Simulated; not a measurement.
# Ge3Pd3Mn3, r2SCAN with spin-orbit coupling: a self-consistent calculation at fixed positions

Program: an electronic-structure code (development build), plane waves with its own PAW datasets. The cell is strained, with displaced atoms. It was generated, and needn't be a real material.

## Input

Lengths are in Å, energies in eV and positions fractional. Keys for the starting density, mixing and convergence are left out.

```yaml
crystal:
  lattice:
    - [3.353996, 5.621127, -0.084354]
    - [-3.372326, 5.63171, -0.043187]
    - [-0.022181, -0.039674, 3.49974]
  atoms:
    - { symbol: Ge, position: [0.333235, 0.290219, 0.996249] }
    - { symbol: Ge, position: [0.69137, 0.647825, 0.944048] }
    - { symbol: Ge, position: [0.964403, 0.95826, 0.507477] }
    - { symbol: Pd, position: [0.278267, 0.746883, 0.101239] }
    - { symbol: Pd, position: [0.736706, 0.011944, 0.951549] }
    - { symbol: Pd, position: [0.027486, 0.191853, 0.966603] }
    - { symbol: Mn, position: [0.618832, 0.359326, 0.545987] }
    - { symbol: Mn, position: [0.371065, 0.97705, 0.45579] }
    - { symbol: Mn, position: [0.951623, 0.584101, 0.51406] }
kpoints:
  mp_grid: { grid: [3, 3, 5], shift: [0.0, 0.5, 0.5] }
magnetization:
  noncollinear: true
  spin_orbit: true
scf:
  occupations: { method: fermi_dirac }
hamiltonian:
  pseudopotentials: { kind: paw_fr }
  xc: r2scan
basis:
  ecutwfc: 500
```

## Result

- Free energy: -45538.7676 eV per cell, -5059.8631 eV per atom (its zero depends on the PAW datasets)
- Energy extrapolated to zero smearing: -45538.5285 eV per cell
- Valence electrons: 141
- k-points at the start of the run: 23
- Spin: spinor wavefunctions, with every site's spin moment under 0.01 μB

Electrons near each atom are the smooth valence density's integral over a sphere (radii in Å: Ge 1.40, Pd 1.40, Mn 1.40). The spheres may overlap, only waves up to 11 Å⁻¹ are summed, and the values aren't ionic charges.

| Atom | Electrons |
|---|---|
| Ge 1 | 13.20 |
| Ge 2 | 13.38 |
| Ge 3 | 14.09 |
| Pd 4 | 17.63 |
| Pd 5 | 17.99 |
| Pd 6 | 17.68 |
| Mn 7 | 14.42 |
| Mn 8 | 14.65 |
| Mn 9 | 14.54 |

Long-wave Fourier components of the smooth valence density, as its integral over the cell times exp(-iG·r), in electrons:

| h k l | d, Å | Re | Im |
|---|---|---|---|
| 0 1 0 | 5.782 | 15.8 | -0.69 |
| 1 0 0 | 5.764 | 6.66 | 4.48 |
| 1 1 0 | 5.625 | 6.47 | -4.37 |
| 0 0 1 | 3.499 | 12.2 | 4.42 |
| 1 -1 0 | 3.363 | 5.31 | -6.37 |
| 1 2 0 | 3.280 | 15.5 | 4.50 |
| 2 1 0 | 3.271 | -10.9 | -1.84 |
| 1 0 -1 | 3.021 | 12.9 | -8.02 |
| 1 1 -1 | 3.002 | -0.22 | 1.75 |
| 0 1 -1 | 2.995 | -5.99 | -3.01 |
| 0 1 1 | 2.992 | 12.3 | -8.34 |
| 1 0 1 | 2.962 | -21.8 | -1.65 |
| 1 1 1 | 2.941 | -5.62 | -6.63 |
| 0 2 0 | 2.891 | 1.36 | -5.57 |

A later search on this cell and these settings reached a state 653 meV per atom lower, so the state above isn't the ground state.
